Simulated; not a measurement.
# SrGa4, a composed functional: a self-consistent calculation at fixed positions

Program: an electronic-structure code (development build), plane waves with its own PAW datasets. The cell is a slab in vacuum. It was generated, and needn't be a real material.

## Input

Lengths are in Å, energies in eV and positions fractional. Keys for the starting density, mixing and convergence are left out.

```yaml
crystal:
  lattice:
    - [4.485081, 0.0, 0.0]
    - [0.074616, -4.422314, 0.0]
    - [0.0, 0.0, 20.96487053]
  atoms:
    - { symbol: Sr, position: [0.830424, 0.802945, 0.46310353] }
    - { symbol: Ga, position: [0.362366, 0.847403, 0.5885837] }
    - { symbol: Ga, position: [0.876112, 0.314449, 0.59455986] }
    - { symbol: Ga, position: [0.338151, 0.369837, 0.51989967] }
    - { symbol: Ga, position: [0.32576, 0.332786, 0.40544014] }
kpoints:
  mp_grid: { grid: [4, 4, 1], shift: [0.0, 0.0, 0.0] }
magnetization:
  spin_polarized: false
scf:
  occupations: { method: fermi_dirac }
  lower_state_search: "off"
hamiltonian:
  pseudopotentials: { kind: paw }
  xc: { exchange: { rpbe: 0.62, b88: 0.38 }, correlation: vwn5 }
efield:
  axis: 3
  dipole_correction: true
basis:
  ecutwfc: 420
```

## Result

- Free energy: -18897.0874 eV per cell, -3779.4175 eV per atom (its zero depends on the PAW datasets)
- Energy extrapolated to zero smearing: -18897.0342 eV per cell
- Valence electrons: 62
- k-points at the start of the run: 10
- Spin: not polarised

Electrons near each atom are the smooth valence density's integral over a sphere (radii in Å: Sr 1.40, Ga 1.40). The spheres may overlap, only waves up to 11 Å⁻¹ are summed, and the values aren't ionic charges.

| Atom | Electrons |
|---|---|
| Sr 1 | 8.05 |
| Ga 2 | 11.85 |
| Ga 3 | 11.78 |
| Ga 4 | 12.23 |
| Ga 5 | 11.86 |

Long-wave Fourier components of the smooth valence density, as its integral over the cell times exp(-iG·r), in electrons:

| h k l | d, Å | Re | Im |
|---|---|---|---|
| 0 0 1 | 20.965 | -54.5 | 6.16 |
| 0 0 2 | 10.482 | 35.2 | -10.2 |
| 0 0 3 | 6.988 | -11.4 | 11.0 |
| 0 0 4 | 5.241 | -8.73 | -8.50 |
| 1 0 0 | 4.484 | -6.82 | -13.7 |
| 0 1 0 | 4.422 | -8.70 | -12.2 |
| 1 0 1 | 4.385 | 3.40 | 14.1 |
| 1 0 -1 | 4.385 | 9.10 | 10.3 |
| 0 1 1 | 4.327 | 5.97 | 12.8 |
| 0 1 -1 | 4.327 | 9.94 | 7.78 |
| 0 0 5 | 4.193 | 19.4 | 4.01 |
| 1 0 2 | 4.123 | -0.98 | -10.7 |
| 1 0 -2 | 4.123 | -8.47 | -5.53 |
| 0 1 2 | 4.075 | -3.29 | -9.16 |

This state isn't known to be the ground state.
